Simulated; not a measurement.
# YSi2Pt2, r2SCAN: a self-consistent calculation at fixed positions

Program: an electronic-structure code (development build), plane waves with its own PAW datasets. The cell is disordered. It was generated, and needn't be a real material.

## Input

Lengths are in Å, energies in eV and positions fractional. Keys for the starting density, mixing and convergence are left out.

```yaml
crystal:
  lattice:
    - [4.110826, -0.524422, -0.036464]
    - [-0.787502, 5.00777, 0.089006]
    - [0.121831, -0.195543, 4.750913]
  atoms:
    - { symbol: "Y", position: [0.619821, 0.72592, 0.861953] }
    - { symbol: Si, position: [0.083163, 0.717316, 0.289681] }
    - { symbol: Si, position: [0.892323, 0.343338, 0.598282] }
    - { symbol: Pt, position: [0.40358, 0.349448, 0.331479] }
    - { symbol: Pt, position: [0.270414, 0.137458, 0.831606] }
kpoints:
  mp_grid: { grid: [5, 4, 4], shift: [0.5, 0.5, 0.0] }
magnetization:
  spin_polarized: false
scf:
  occupations: { method: fermi_dirac, width: 0.058 }
  lower_state_search: "off"
hamiltonian:
  pseudopotentials: { kind: paw }
  xc: r2scan
basis:
  ecutwfc: 500
```

## Result

- Free energy: -30213.4818 eV per cell, -6042.6964 eV per atom (its zero depends on the PAW datasets)
- Energy extrapolated to zero smearing: -30213.4656 eV per cell
- Valence electrons: 55
- k-points at the start of the run: 40
- Spin: not polarised

Electrons near each atom are the smooth valence density's integral over a sphere (radii in Å: Y 1.40, Si 1.40, Pt 1.40). The spheres may overlap, only waves up to 11 Å⁻¹ are summed, and the values aren't ionic charges.

| Atom | Electrons |
|---|---|
| Y 1 | 8.97 |
| Si 2 | 3.23 |
| Si 3 | 3.73 |
| Pt 4 | 17.24 |
| Pt 5 | 17.20 |

Long-wave Fourier components of the smooth valence density, as the integral over the cell of the density times exp(-iG·r), in electrons:

| h k l | d, Å | Re | Im |
|---|---|---|---|
| 0 1 0 | 4.867 | -2.17 | -15.0 |
| 0 0 1 | 4.754 | 2.56 | 5.02 |
| 1 0 0 | 3.979 | -14.5 | -15.9 |
| 1 -1 0 | 3.614 | 22.7 | -10.4 |
| 0 1 -1 | 3.439 | 10.5 | -7.48 |
| 0 1 1 | 3.365 | 4.41 | 16.7 |
| 1 0 1 | 3.074 | 0.72 | 2.98 |
| 1 0 -1 | 3.029 | -0.06 | -3.67 |
| 1 -1 1 | 2.919 | 2.67 | 0.46 |
| 1 -1 -1 | 2.837 | 1.22 | -0.68 |
| 1 1 0 | 2.730 | -10.4 | 0.54 |
| 0 2 0 | 2.434 | -8.30 | -1.38 |
| 1 -2 0 | 2.394 | 7.71 | 4.88 |
| 0 0 2 | 2.377 | -9.51 | 17.9 |

This state isn't known to be the ground state.
